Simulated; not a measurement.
# Ba2S2Cl2, HSE06: a self-consistent calculation at fixed positions

Program: an electronic-structure code (development build), plane waves with its own PAW datasets. The cell is a known structure type with other elements put in, then strained and with its atoms displaced. It was generated, and needn't be a real material.

## Input

Lengths are in Å, energies in eV and positions fractional. Keys for the starting density, mixing and convergence are left out.

```yaml
crystal:
  lattice:
    - [3.352368, 3.380989, -0.013789]
    - [3.37158, -3.399853, 0.037156]
    - [1.917586, 0.0534, -7.771945]
  atoms:
    - { symbol: Ba, position: [0.34437, 0.286694, 0.772108] }
    - { symbol: Ba, position: [0.683335, 0.705055, 0.196008] }
    - { symbol: S, position: [0.924757, 0.891521, 0.626165] }
    - { symbol: S, position: [0.190974, 0.182498, 0.389766] }
    - { symbol: Cl, position: [0.274495, 0.726933, 0.015869] }
    - { symbol: Cl, position: [0.750762, 0.256072, 0.994106] }
kpoints:
  mp_grid: { grid: [2, 2, 1], shift: [0, 0, 0] }
magnetization:
  spin_polarized: false
scf:
  occupations: { method: fermi_dirac }
hamiltonian:
  pseudopotentials: { kind: paw }
  xc: hse06
basis:
  ecutwfc: 420
```

## Result

The hybrid ran on the mesh above. Its free energy and density were then corrected to a 4×4×3 mesh, by adding the change that a PBE run showed between the two meshes.

- Free energy: -15884.9317 eV per cell, -2647.4886 eV per atom (its zero depends on the PAW datasets)
- Valence electrons: 46
- k-points at the start of the run: 4
- Spin: not polarised

Electrons near each atom are the smooth valence density's integral over a sphere (radii in Å: Ba 1.40, S 1.32, Cl 1.28). The spheres may overlap, only waves up to 11 Å⁻¹ are summed, and the values aren't ionic charges.

| Atom | Electrons |
|---|---|
| Ba 1 | 7.35 |
| Ba 2 | 7.42 |
| S 3 | 5.18 |
| S 4 | 5.17 |
| Cl 5 | 6.38 |
| Cl 6 | 6.36 |

Long-wave Fourier components of the smooth valence density, as its integral over the cell times exp(-iG·r), in electrons:

| h k l | d, Å | Re | Im |
|---|---|---|---|
| 0 0 1 | 7.778 | 8.59 | 0.37 |
| 0 1 0 | 4.726 | 1.23 | -1.41 |
| 1 0 0 | 4.684 | -1.09 | -1.55 |
| 1 0 1 | 4.375 | -0.69 | 3.64 |
| 0 1 1 | 4.361 | 1.83 | 3.55 |
| 0 0 2 | 3.889 | 1.23 | -2.45 |
| 0 1 -1 | 3.779 | -10.5 | 0.45 |
| 1 0 -1 | 3.727 | -9.02 | 1.67 |
| 1 -1 0 | 3.390 | 5.96 | -0.63 |
| 1 1 1 | 3.303 | -1.27 | 1.22 |
| 1 0 2 | 3.297 | 9.20 | -1.16 |
| 0 1 2 | 3.272 | 10.2 | -0.46 |
| 1 1 0 | 3.267 | 1.23 | 0.83 |
| 1 -1 1 | 3.125 | -7.40 | 1.84 |

This state isn't known to be the ground state.
